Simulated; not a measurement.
# SbF6Na, a composed functional: a self-consistent calculation at fixed positions

Program: an electronic-structure code (development build), plane waves with its own PAW datasets. The cell is strained, with displaced atoms. It was generated, and needn't be a real material.

## Input

Lengths are in Å, energies in eV and positions fractional. Keys for the starting density, mixing and convergence are left out.

```yaml
crystal:
  lattice:
    - [0.053974, 4.326038, 4.161017]
    - [4.242087, -0.04598, 4.260971]
    - [4.133365, 4.317269, 0.062742]
  atoms:
    - { symbol: Sb, position: [0.004814, 0.00451, 0.998284] }
    - { symbol: F, position: [0.780774, 0.221251, 0.211942] }
    - { symbol: F, position: [0.212401, 0.778935, 0.220729] }
    - { symbol: F, position: [0.219838, 0.781552, 0.787032] }
    - { symbol: F, position: [0.780099, 0.220719, 0.781581] }
    - { symbol: F, position: [0.222709, 0.23051, 0.774546] }
    - { symbol: F, position: [0.786712, 0.78565, 0.209486] }
    - { symbol: Na, position: [0.5065, 0.492712, 0.495111] }
kpoints:
  mp_grid: { grid: [4, 4, 4], shift: [0.5, 0.5, 0.5] }
magnetization:
  spin_polarized: false
scf:
  occupations: { method: fermi_dirac, width: 0.0183 }
  lower_state_search: "off"
hamiltonian:
  pseudopotentials: { kind: paw }
  xc: { exchange: slater, correlation: lyp }
basis:
  ecutwfc: 420
```

## Result

- Free energy: -12444.7641 eV per cell, -1555.5955 eV per atom (its zero depends on the PAW datasets)
- Energy extrapolated to zero smearing: -12444.7641 eV per cell
- Valence electrons: 66
- k-points at the start of the run: 32
- Spin: not polarised

Electrons near each atom are the smooth valence density's integral over a sphere (radii in Å: Sb 1.40, F 0.96, Na 1.40). The spheres may overlap, only waves up to 11 Å⁻¹ are summed, and the values aren't ionic charges.

| Atom | Electrons |
|---|---|
| Sb 1 | 15.06 |
| F 2 | 6.77 |
| F 3 | 6.71 |
| F 4 | 6.75 |
| F 5 | 6.69 |
| F 6 | 6.73 |
| F 7 | 6.75 |
| Na 8 | 8.26 |

Long-wave Fourier components of the smooth valence density, as its integral over the cell times exp(-iG·r), in electrons:

| h k l | d, Å | Re | Im |
|---|---|---|---|
| 0 1 0 | 4.979 | 10.8 | -0.81 |
| 1 1 1 | 4.909 | 11.8 | -0.82 |
| 1 0 0 | 4.821 | 11.4 | -0.03 |
| 0 0 1 | 4.807 | 11.8 | 0.02 |
| 1 0 1 | 4.344 | 31.7 | -0.20 |
| 1 1 0 | 4.177 | 31.2 | 0.53 |
| 0 1 1 | 4.158 | 31.4 | 0.36 |
| 0 1 -1 | 3.024 | 5.95 | 0.58 |
| 1 -1 0 | 3.023 | 5.99 | -0.67 |
| 1 2 1 | 3.006 | 5.94 | 1.09 |
| 2 1 1 | 2.998 | 6.12 | -0.61 |
| 1 1 2 | 2.985 | 6.44 | 0.28 |
| 1 0 -1 | 2.891 | 6.12 | 0.35 |
| 1 -1 1 | 2.625 | -0.81 | 0.48 |

This state isn't known to be the ground state.
